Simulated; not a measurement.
# SPu, a composed functional: a self-consistent calculation at fixed positions

Program: an electronic-structure code (development build), plane waves with its own PAW datasets. The cell is a known structure type with other elements put in, at an estimated volume. It was generated, and needn't be a real material.

## Input

Lengths are in Å, energies in eV and positions fractional. Keys for the starting density, mixing and convergence are left out.

```yaml
crystal:
  lattice:
    - [3.503381, 0.0, 0.0]
    - [0.0, 3.503381, 0.0]
    - [0.0, 0.0, 3.503381]
  atoms:
    - { symbol: S, position: [0.5, 0.5, 0.5] }
    - { symbol: Pu, position: [0.0, 0.0, 0.0] }
kpoints:
  mp_grid: { grid: [5, 5, 5], shift: [0.0, 0.0, 0.0] }
magnetization:
  spin_polarized: false
scf:
  occupations: { method: fermi_dirac, width: 0.0144 }
  lower_state_search: "off"
hamiltonian:
  pseudopotentials: { kind: paw }
  xc: { exchange: rpw86, correlation: lda }
basis:
  ecutwfc: 420
```

## Result

- Free energy: -16220.3285 eV per cell, -8110.1642 eV per atom (its zero depends on the PAW datasets)
- Energy extrapolated to zero smearing: -16220.3274 eV per cell
- Valence electrons: 22
- k-points at the start of the run: 10
- Spin: not polarised

Electrons near each atom are the smooth valence density's integral over a sphere (radii in Å: S 1.32, Pu 1.40). The spheres may overlap, only waves up to 11 Å⁻¹ are summed, and the values aren't ionic charges.

| Atom | Electrons |
|---|---|
| S 1 | 5.48 |
| Pu 2 | 13.31 |

Long-wave Fourier components of the smooth valence density, as the integral over the cell of the density times exp(-iG·r), in electrons:

| h k l | d, Å | Re | Im |
|---|---|---|---|
| 0 0 1 | 3.503 | 5.55 | 0.00 |
| 0 1 0 | 3.503 | 5.55 | 0.00 |
| 1 0 0 | 3.503 | 5.55 | 0.00 |
| 0 1 1 | 2.477 | 7.39 | 0.00 |
| 0 1 -1 | 2.477 | 7.39 | 0.00 |
| 1 0 1 | 2.477 | 7.39 | 0.00 |
| 1 0 -1 | 2.477 | 7.39 | 0.00 |
| 1 1 0 | 2.477 | 7.39 | 0.00 |
| 1 -1 0 | 2.477 | 7.39 | 0.00 |
| 1 1 1 | 2.023 | 2.69 | 0.00 |
| 1 1 -1 | 2.023 | 2.69 | 0.00 |
| 1 -1 1 | 2.023 | 2.69 | 0.00 |
| 1 -1 -1 | 2.023 | 2.69 | 0.00 |
| 0 0 2 | 1.752 | 2.77 | 0.00 |

This state isn't known to be the ground state.
